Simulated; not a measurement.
# TbS2Na, revPBE with spin-orbit coupling: a self-consistent calculation at fixed positions

Program: an electronic-structure code (development build), plane waves with its own PAW datasets. The cell is a known structure type with other elements put in, then strained and with its atoms displaced. It was generated, and needn't be a real material.

## Input

Lengths are in Å, energies in eV and positions fractional. Keys for the starting density, mixing and convergence are left out.

```yaml
crystal:
  lattice:
    - [3.979027, 0.031103, 0.039168]
    - [-1.962578, 3.339642, -0.043244]
    - [-1.914629, 1.056872, 6.614668]
  atoms:
    - { symbol: Tb, position: [0.000105, 0.98598, 0.002174], spin: 6, spin_axis: [0.99992, 0.00782, 0.00984] }
    - { symbol: S, position: [0.258436, 0.749746, 0.773253] }
    - { symbol: S, position: [0.758994, 0.271923, 0.226544] }
    - { symbol: Na, position: [0.49639, 0.506829, 0.504325] }
kpoints:
  mp_grid: { grid: [5, 5, 3], shift: [0.5, 0.5, 0.5] }
magnetization:
  noncollinear: true
  spin_orbit: true
scf:
  occupations: { method: fermi_dirac, width: 0.0811 }
hamiltonian:
  pseudopotentials: { kind: paw_fr }
  xc: revpbe
basis:
  ecutwfc: 420
```

## Result

- Free energy: -13267.3944 eV per cell, -3316.8486 eV per atom (its zero depends on the PAW datasets)
- Energy extrapolated to zero smearing: -13267.3583 eV per cell
- Valence electrons: 40
- k-points at the start of the run: 75
- Spin: spinor wavefunctions
- Total spin moment of the cell: about (4.1, -2.0, -3.8) μB

Electrons near each atom are the smooth valence density's integral over a sphere (radii in Å: Tb 1.40, S 1.32, Na 1.40). The spheres may overlap, only waves up to 11 Å⁻¹ are summed, and the values aren't ionic charges. The spin moments are the program's own, under a smooth weight round each atom that overlaps its neighbours', so an atom can show some of a neighbour's spin and they needn't add up to the total.

| Atom | Electrons | Spin moment (x, y, z), μB |
|---|---|---|
| Tb 1 | 16.77 | 3.89, -1.87, -3.59 |
| S 2 | 5.44 | 0.02, -0.01, -0.02 |
| S 3 | 5.45 | 0.02, -0.01, -0.02 |
| Na 4 | 8.26 | 0.00, 0.00, 0.00 |

Long-wave Fourier components of the smooth valence density, as its integral over the cell times exp(-iG·r), in electrons:

| h k l | d, Å | Re | Im |
|---|---|---|---|
| 0 0 1 | 6.641 | 9.96 | 0.00 |
| 1 0 0 | 3.401 | 5.60 | -0.17 |
| 1 -1 -1 | 3.336 | 4.94 | -1.59 |
| 0 0 2 | 3.320 | 13.2 | -0.73 |
| 0 1 0 | 3.316 | 4.93 | 1.42 |
| 1 0 -1 | 3.247 | 13.0 | 0.85 |
| 1 -1 0 | 3.240 | 12.8 | -0.72 |
| 0 1 1 | 3.166 | 12.9 | 0.83 |
| 1 0 1 | 2.847 | 22.4 | -0.46 |
| 0 1 -1 | 2.801 | 21.9 | 0.67 |
| 1 -1 -2 | 2.776 | 21.7 | 0.17 |
| 1 -1 1 | 2.617 | 3.05 | -1.32 |
| 1 0 -2 | 2.594 | 2.76 | -0.14 |
| 0 1 2 | 2.548 | 2.97 | 1.28 |

This state isn't known to be the ground state. An open f shell has many self-consistent states, and a run often ends in a higher one.
